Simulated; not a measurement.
# Cd2Pd4O4, PBE: a self-consistent calculation at fixed positions

Program: an electronic-structure code (development build), plane waves with its own PAW datasets. The cell is disordered. It was generated, and needn't be a real material.

## Input

Lengths are in Å, energies in eV and positions fractional. Keys for the starting density, mixing and convergence are left out.

```yaml
crystal:
  lattice:
    - [5.941092, -0.569876, 0.305404]
    - [-0.121122, 4.77564, -1.140296]
    - [0.394993, -0.041421, 5.014448]
  atoms:
    - { symbol: Cd, position: [0.107014, 0.919735, 0.625208] }
    - { symbol: Cd, position: [0.120768, 0.321991, 0.317236] }
    - { symbol: Pd, position: [0.828966, 0.832301, 0.211667] }
    - { symbol: Pd, position: [0.799767, 0.258569, 0.954703] }
    - { symbol: Pd, position: [0.679208, 0.428462, 0.501019] }
    - { symbol: O, position: [0.580483, 0.584051, 0.940695] }
    - { symbol: O, position: [0.668206, 0.892946, 0.640631] }
    - { symbol: O, position: [0.524822, 0.050247, 0.227889] }
    - { symbol: Pd, position: [0.253408, 0.74478, 0.042124] }
    - { symbol: O, position: [0.438075, 0.07131, 0.822294] }
kpoints:
  mp_grid: { grid: [3, 4, 4], shift: [0.0, 0.0, 0.0] }
magnetization:
  spin_polarized: false
scf:
  occupations: { method: fermi_dirac, width: 0.0184 }
  lower_state_search: "off"
hamiltonian:
  pseudopotentials: { kind: paw }
  xc: pbe
basis:
  ecutwfc: 420
```

## Result

- Free energy: -46657.3513 eV per cell, -4665.7351 eV per atom (its zero depends on the PAW datasets)
- Energy extrapolated to zero smearing: -46657.3465 eV per cell
- Valence electrons: 136
- k-points at the start of the run: 26
- Spin: not polarised

Electrons near each atom are the smooth valence density's integral over a sphere (radii in Å: Cd 1.40, Pd 1.40, O 0.95). The spheres may overlap, only waves up to 11 Å⁻¹ are summed, and the values aren't ionic charges.

| Atom | Electrons |
|---|---|
| Cd 1 | 18.80 |
| Cd 2 | 18.76 |
| Pd 3 | 17.33 |
| Pd 4 | 17.27 |
| Pd 5 | 17.19 |
| O 6 | 5.48 |
| O 7 | 5.43 |
| O 8 | 5.46 |
| Pd 9 | 17.25 |
| O 10 | 5.41 |

Long-wave Fourier components of the smooth valence density, as its integral over the cell times exp(-iG·r), in electrons:

| h k l | d, Å | Re | Im |
|---|---|---|---|
| 1 0 0 | 5.895 | 13.9 | 10.5 |
| 0 0 1 | 4.856 | 3.40 | -12.2 |
| 0 1 0 | 4.742 | 9.32 | 1.56 |
| 1 0 1 | 3.952 | -7.43 | -9.86 |
| 1 -1 0 | 3.893 | -5.14 | -8.25 |
| 0 1 -1 | 3.862 | 3.94 | -1.29 |
| 1 0 -1 | 3.572 | -6.63 | 8.93 |
| 1 1 0 | 3.524 | 18.1 | -9.18 |
| 1 -1 1 | 3.505 | -4.34 | 7.65 |
| 0 1 1 | 3.061 | -0.44 | 16.0 |
| 1 1 -1 | 3.012 | -0.84 | -19.2 |
| 2 0 0 | 2.947 | -22.9 | -23.8 |
| 1 -1 -1 | 2.718 | -38.4 | 20.2 |
| 1 1 1 | 2.715 | 17.4 | 27.5 |

This state isn't known to be the ground state.
